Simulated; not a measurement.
# Ge2SiLi4Be, a composed functional: a self-consistent calculation at fixed positions

Program: an electronic-structure code (development build), plane waves with its own PAW datasets. The cell is a crystal's, with a point defect. It was generated, and needn't be a real material.

## Input

Lengths are in Å, energies in eV and positions fractional. Keys for the starting density, mixing and convergence are left out.

```yaml
crystal:
  lattice:
    - [4.501865, -0.127027, -0.127453]
    - [-2.360941, 4.130973, 0.156357]
    - [-2.462097, 1.565773, 6.494656]
  atoms:
    - { symbol: Ge, position: [0.365134, 0.567873, 0.221509] }
    - { symbol: Ge, position: [0.273595, 0.733627, 0.82045] }
    - { symbol: Si, position: [0.118689, 0.877952, 0.348055] }
    - { symbol: Li, position: [0.775655, 0.194592, 0.478525] }
    - { symbol: Li, position: [0.731228, 0.332913, 0.107342] }
    - { symbol: Li, position: [0.978443, 0.030104, 0.963952] }
    - { symbol: Li, position: [0.537975, 0.452238, 0.614302] }
    - { symbol: Be, position: [0.882464, 0.845501, 0.724464] }
kpoints:
  mp_grid: { grid: [5, 5, 3], shift: [0.0, 0.5, 0.5] }
magnetization:
  spin_polarized: false
scf:
  occupations: { method: gaussian, width: 0.093 }
  lower_state_search: "off"
hamiltonian:
  pseudopotentials: { kind: paw }
  xc:
    exchange: { pbe: { weight: 1.0, kappa: 0.457, mu: 0.2123 } }
    correlation: pbe
basis:
  ecutwfc: 420
```

## Result

- Free energy: -10103.2991 eV per cell, -1262.9124 eV per atom (its zero depends on the PAW datasets)
- Energy extrapolated to zero smearing: -10103.2932 eV per cell
- Valence electrons: 46
- k-points at the start of the run: 38
- Spin: not polarised

Electrons near each atom are the smooth valence density's integral over a sphere (radii in Å: Ge 1.40, Si 1.40, Li 1.40, Be 1.31). The spheres may overlap, only waves up to 11 Å⁻¹ are summed, and the values aren't ionic charges.

| Atom | Electrons |
|---|---|
| Ge 1 | 12.92 |
| Ge 2 | 13.07 |
| Si 3 | 3.07 |
| Li 4 | 3.01 |
| Li 5 | 2.79 |
| Li 6 | 3.01 |
| Li 7 | 2.92 |
| Be 8 | 2.25 |

Long-wave Fourier components of the smooth valence density, as its integral over the cell times exp(-iG·r), in electrons:

| h k l | d, Å | Re | Im |
|---|---|---|---|
| 0 0 1 | 6.388 | 5.69 | -1.61 |
| 1 -1 -1 | 3.993 | -9.67 | 12.7 |
| 0 1 0 | 3.937 | -9.49 | 12.9 |
| 0 1 1 | 3.798 | -7.14 | 13.2 |
| 1 0 0 | 3.751 | -6.57 | -14.5 |
| 1 -1 0 | 3.620 | -5.93 | 10.4 |
| 1 0 -1 | 3.600 | -1.03 | -10.4 |
| 0 0 2 | 3.194 | -12.6 | 2.83 |
| 1 -1 -2 | 3.192 | 2.67 | -0.35 |
| 0 1 -1 | 3.033 | 4.76 | -2.37 |
| 1 0 1 | 2.962 | 2.11 | -1.35 |
| 0 1 2 | 2.849 | 2.11 | -6.22 |
| 1 0 -2 | 2.750 | 0.76 | 10.3 |
| 1 -1 1 | 2.683 | 3.50 | -5.30 |

This state isn't known to be the ground state.
